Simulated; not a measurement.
# Cl6Rb2Cu, PBE: a self-consistent calculation at fixed positions

Program: an electronic-structure code (development build), plane waves with its own PAW datasets. The cell is a known structure type with other elements put in, then strained and with its atoms displaced. It was generated, and needn't be a real material.

## Input

Lengths are in Å, energies in eV and positions fractional. Keys for the starting density, mixing and convergence are left out.

```yaml
crystal:
  lattice:
    - [-3.643384, 3.670125, 5.100246]
    - [3.651637, -3.650711, 5.092348]
    - [3.644451, 3.651778, -5.086508]
  atoms:
    - { symbol: Cl, position: [0.198297, 0.191134, 0.989375] }
    - { symbol: Cl, position: [0.784998, 0.782476, 0.986442] }
    - { symbol: Cl, position: [0.202626, 0.185908, 0.394536] }
    - { symbol: Cl, position: [0.180117, 0.794688, 0.998808] }
    - { symbol: Cl, position: [0.80073, 0.790077, 0.594821] }
    - { symbol: Cl, position: [0.812463, 0.193776, 0.007517] }
    - { symbol: Rb, position: [0.761023, 0.253067, 0.501053] }
    - { symbol: Rb, position: [0.243387, 0.749456, 0.496521] }
    - { symbol: Cu, position: [0.995116, 0.992494, 0.993144] }
kpoints:
  mp_grid: { grid: [3, 3, 4], shift: [0.5, 0.0, 0.5] }
magnetization:
  spin_polarized: false
scf:
  occupations: { method: fermi_dirac }
  lower_state_search: "off"
hamiltonian:
  pseudopotentials: { kind: paw }
  xc: pbe
basis:
  ecutwfc: 420
```

## Result

- Free energy: -19642.6975 eV per cell, -2182.5219 eV per atom (its zero depends on the PAW datasets)
- Energy extrapolated to zero smearing: -19642.6115 eV per cell
- Valence electrons: 79
- k-points at the start of the run: 18
- Spin: not polarised

Electrons near each atom are the smooth valence density's integral over a sphere (radii in Å: Cl 1.28, Rb 1.40, Cu 1.40). The spheres may overlap, only waves up to 11 Å⁻¹ are summed, and the values aren't ionic charges.

| Atom | Electrons |
|---|---|
| Cl 1 | 6.32 |
| Cl 2 | 6.29 |
| Cl 3 | 6.31 |
| Cl 4 | 6.40 |
| Cl 5 | 6.33 |
| Cl 6 | 6.39 |
| Rb 7 | 7.42 |
| Rb 8 | 7.42 |
| Cu 9 | 20.57 |

Long-wave Fourier components of the smooth valence density, as its integral over the cell times exp(-iG·r), in electrons:

| h k l | d, Å | Re | Im |
|---|---|---|---|
| 1 0 0 | 5.957 | 29.7 | 0.77 |
| 0 1 0 | 5.937 | 28.0 | 1.52 |
| 0 1 -1 | 5.936 | 28.3 | 0.47 |
| 1 0 -1 | 5.928 | 28.3 | -0.24 |
| 0 0 1 | 5.169 | 17.0 | 0.96 |
| 1 -1 0 | 5.168 | 17.9 | -1.39 |
| 1 1 -1 | 5.096 | 16.6 | 1.64 |
| 1 -1 1 | 3.661 | 20.9 | 1.43 |
| 1 -1 -1 | 3.648 | 20.7 | -1.19 |
| 1 1 0 | 3.636 | 19.8 | 0.02 |
| 2 0 -1 | 3.631 | 20.7 | -1.17 |
| 0 2 -1 | 3.626 | 20.1 | 0.26 |
| 1 1 -2 | 3.622 | 19.7 | 0.48 |
| 1 0 1 | 3.120 | 12.9 | 1.20 |

This state isn't known to be the ground state.
